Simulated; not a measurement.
# HgAs2Pd6, PBE: a self-consistent calculation at fixed positions

Program: an electronic-structure code (development build), plane waves with its own PAW datasets. The cell is a known structure type with other elements put in, at an estimated volume. It was generated, and needn't be a real material.

## Input

Lengths are in Å, energies in eV and positions fractional. Keys for the starting density, mixing and convergence are left out.

```yaml
crystal:
  lattice:
    - [5.514748, 0.0, 0.0]
    - [-2.757374, 4.775916, 0.0]
    - [0.0, 0.0, 5.668359]
  atoms:
    - { symbol: Hg, position: [0.0, 0.0, 0.0] }
    - { symbol: As, position: [0.3333, 0.6667, 0.5] }
    - { symbol: As, position: [0.6667, 0.3333, 0.5] }
    - { symbol: Pd, position: [0.38, 0.0, 0.2955] }
    - { symbol: Pd, position: [0.0, 0.38, 0.2955] }
    - { symbol: Pd, position: [0.62, 0.62, 0.2955] }
    - { symbol: Pd, position: [0.0, 0.62, 0.7045] }
    - { symbol: Pd, position: [0.62, 0.0, 0.7045] }
    - { symbol: Pd, position: [0.38, 0.38, 0.7045] }
kpoints:
  mp_grid: { grid: [4, 4, 3], shift: [0.0, 0.0, 0.0] }
magnetization:
  spin_polarized: false
scf:
  occupations: { method: gaussian, width: 0.2461 }
  lower_state_search: "off"
hamiltonian:
  pseudopotentials: { kind: paw }
  xc: pbe
basis:
  ecutwfc: 420
```

## Result

- Free energy: -65352.1826 eV per cell, -7261.3536 eV per atom (its zero depends on the PAW datasets)
- Energy extrapolated to zero smearing: -65352.1472 eV per cell
- Valence electrons: 158
- k-points at the start of the run: 17
- Spin: not polarised

Electrons near each atom are the smooth valence density's integral over a sphere (radii in Å: Hg 1.40, As 1.40, Pd 1.40). The spheres may overlap, only waves up to 11 Å⁻¹ are summed, and the values aren't ionic charges.

| Atom | Electrons |
|---|---|
| Hg 1 | 18.78 |
| As 2 | 17.27 |
| As 3 | 17.27 |
| Pd 4 | 17.99 |
| Pd 5 | 17.99 |
| Pd 6 | 17.99 |
| Pd 7 | 17.99 |
| Pd 8 | 17.99 |
| Pd 9 | 17.99 |

Long-wave Fourier components of the smooth valence density, as its integral over the cell times exp(-iG·r), in electrons:

| h k l | d, Å | Re | Im |
|---|---|---|---|
| 0 0 1 | 5.668 | -35.7 | 0.00 |
| 0 1 0 | 4.776 | -9.88 | 0.00 |
| 1 0 0 | 4.776 | -9.88 | 0.00 |
| 1 -1 0 | 4.776 | -9.90 | 0.00 |
| 0 1 1 | 3.652 | 28.9 | 0.00 |
| 0 1 -1 | 3.652 | 28.9 | 0.00 |
| 1 0 1 | 3.652 | 28.9 | 0.00 |
| 1 0 -1 | 3.652 | 28.9 | 0.00 |
| 1 -1 1 | 3.652 | 29.0 | 0.00 |
| 1 -1 -1 | 3.652 | 29.0 | 0.00 |
| 0 0 2 | 2.834 | -24.5 | 0.00 |
| 1 1 0 | 2.757 | 0.35 | 0.00 |
| 1 -2 0 | 2.757 | 0.35 | 0.00 |
| 2 -1 0 | 2.757 | 0.35 | 0.00 |

This state isn't known to be the ground state.
